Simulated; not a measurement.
# Na2Au2S2, a composed functional: a self-consistent calculation at fixed positions

Program: an electronic-structure code (development build), plane waves with its own PAW datasets. The cell is a known structure type with other elements put in, at an estimated volume. It was generated, and needn't be a real material.

## Input

Lengths are in Å, energies in eV and positions fractional. Keys for the starting density, mixing and convergence are left out.

```yaml
crystal:
  lattice:
    - [3.015754, 3.688041, 0.0]
    - [3.015754, -3.688041, 0.0]
    - [0.0, 0.0, -5.992442]
  atoms:
    - { symbol: Na, position: [0.3753, 0.6247, 0.75] }
    - { symbol: Na, position: [0.6247, 0.3753, 0.25] }
    - { symbol: Au, position: [0.0, 0.0, 0.0] }
    - { symbol: Au, position: [0.0, 0.0, 0.5] }
    - { symbol: S, position: [0.8, 0.2, 0.75] }
    - { symbol: S, position: [0.2, 0.8, 0.25] }
kpoints:
  mp_grid: { grid: [4, 4, 3], shift: [0.0, 0.0, 0.0] }
magnetization:
  spin_polarized: false
scf:
  occupations: { method: tetrahedron }
  lower_state_search: "off"
hamiltonian:
  pseudopotentials: { kind: paw }
  xc:
    exchange: { pbe: { weight: 1.0, kappa: 0.491, mu: 0.2188 } }
    correlation: pbe
basis:
  ecutwfc: 420
```

## Result

- Free energy: -31028.6609 eV per cell, -5171.4435 eV per atom (its zero depends on the PAW datasets)
- Valence electrons: 68
- k-points at the start of the run: 14
- Spin: not polarised

Electrons near each atom are the smooth valence density's integral over a sphere (radii in Å: Na 1.40, Au 1.40, S 1.32). The spheres may overlap, only waves up to 11 Å⁻¹ are summed, and the values aren't ionic charges.

| Atom | Electrons |
|---|---|
| Na 1 | 8.19 |
| Na 2 | 8.19 |
| Au 3 | 18.38 |
| Au 4 | 18.38 |
| S 5 | 5.98 |
| S 6 | 5.98 |

Long-wave Fourier components of the smooth valence density, as the integral over the cell of the density times exp(-iG·r), in electrons:

| h k l | d, Å | Re | Im |
|---|---|---|---|
| 0 1 0 | 4.669 | 22.6 | 0.00 |
| 1 0 0 | 4.669 | 22.6 | 0.00 |
| 1 -1 0 | 3.688 | 21.4 | 0.00 |
| 0 1 1 | 3.683 | -3.40 | 0.00 |
| 0 1 -1 | 3.683 | 3.40 | 0.00 |
| 1 0 1 | 3.683 | 3.40 | 0.00 |
| 1 0 -1 | 3.683 | -3.40 | 0.00 |
| 1 -1 1 | 3.141 | -16.7 | 0.00 |
| 1 -1 -1 | 3.141 | 16.7 | 0.00 |
| 1 1 0 | 3.016 | 41.7 | 0.00 |
| 0 0 2 | 2.996 | 4.68 | 0.00 |
| 0 1 2 | 2.522 | 27.3 | 0.00 |
| 0 1 -2 | 2.522 | 27.3 | 0.00 |
| 1 0 2 | 2.522 | 27.3 | 0.00 |

This state isn't known to be the ground state.
